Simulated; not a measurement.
# NiP, r2SCAN: a self-consistent calculation at fixed positions

Program: an electronic-structure code (development build), plane waves with its own PAW datasets. The cell is a known structure type with other elements put in, at an estimated volume. It was generated, and needn't be a real material.

## Input

Lengths are in Å, energies in eV and positions fractional. Keys for the starting density, mixing and convergence are left out.

```yaml
crystal:
  lattice:
    - [0.0, 2.451002, 2.451002]
    - [2.451002, 0.0, 2.451002]
    - [2.451002, 2.451002, 0.0]
  atoms:
    - { symbol: Ni, position: [0.0, 0.0, 0.0] }
    - { symbol: P, position: [0.5, 0.5, 0.5] }
kpoints:
  mp_grid: { grid: [6, 6, 6], shift: [0.0, 0.0, 0.0] }
magnetization:
  spin_polarized: false
scf:
  occupations: { method: fermi_dirac, width: 0.0532 }
  lower_state_search: "off"
hamiltonian:
  pseudopotentials: { kind: paw }
  xc: r2scan
basis:
  ecutwfc: 500
```

## Result

- Free energy: -6604.4267 eV per cell, -3302.2133 eV per atom (its zero depends on the PAW datasets)
- Energy extrapolated to zero smearing: -6604.4176 eV per cell
- Valence electrons: 23
- k-points at the start of the run: 16
- Spin: not polarised

Electrons near each atom are the smooth valence density's integral over a sphere (radii in Å: Ni 1.38, P 1.39). The spheres may overlap, only waves up to 11 Å⁻¹ are summed, and the values aren't ionic charges.

| Atom | Electrons |
|---|---|
| Ni 1 | 17.61 |
| P 2 | 4.57 |

Long-wave Fourier components of the smooth valence density, as the integral over the cell of the density times exp(-iG·r), in electrons:

| h k l | d, Å | Re | Im |
|---|---|---|---|
| 0 0 1 | 2.830 | 11.7 | 0.00 |
| 0 1 0 | 2.830 | 11.7 | 0.00 |
| 1 0 0 | 2.830 | 11.7 | 0.00 |
| 1 1 1 | 2.830 | 11.7 | 0.00 |
| 0 1 1 | 2.451 | 13.1 | 0.00 |
| 1 0 1 | 2.451 | 13.1 | 0.00 |
| 1 1 0 | 2.451 | 13.1 | 0.00 |
| 0 1 -1 | 1.733 | 9.19 | 0.00 |
| 1 0 -1 | 1.733 | 9.19 | 0.00 |
| 1 1 2 | 1.733 | 9.19 | 0.00 |
| 1 2 1 | 1.733 | 9.19 | 0.00 |
| 1 -1 0 | 1.733 | 9.19 | 0.00 |
| 2 1 1 | 1.733 | 9.19 | 0.00 |
| 0 1 2 | 1.478 | 7.91 | 0.00 |

This state isn't known to be the ground state. Spin polarisation was switched off, and a magnetic state may lie much lower.
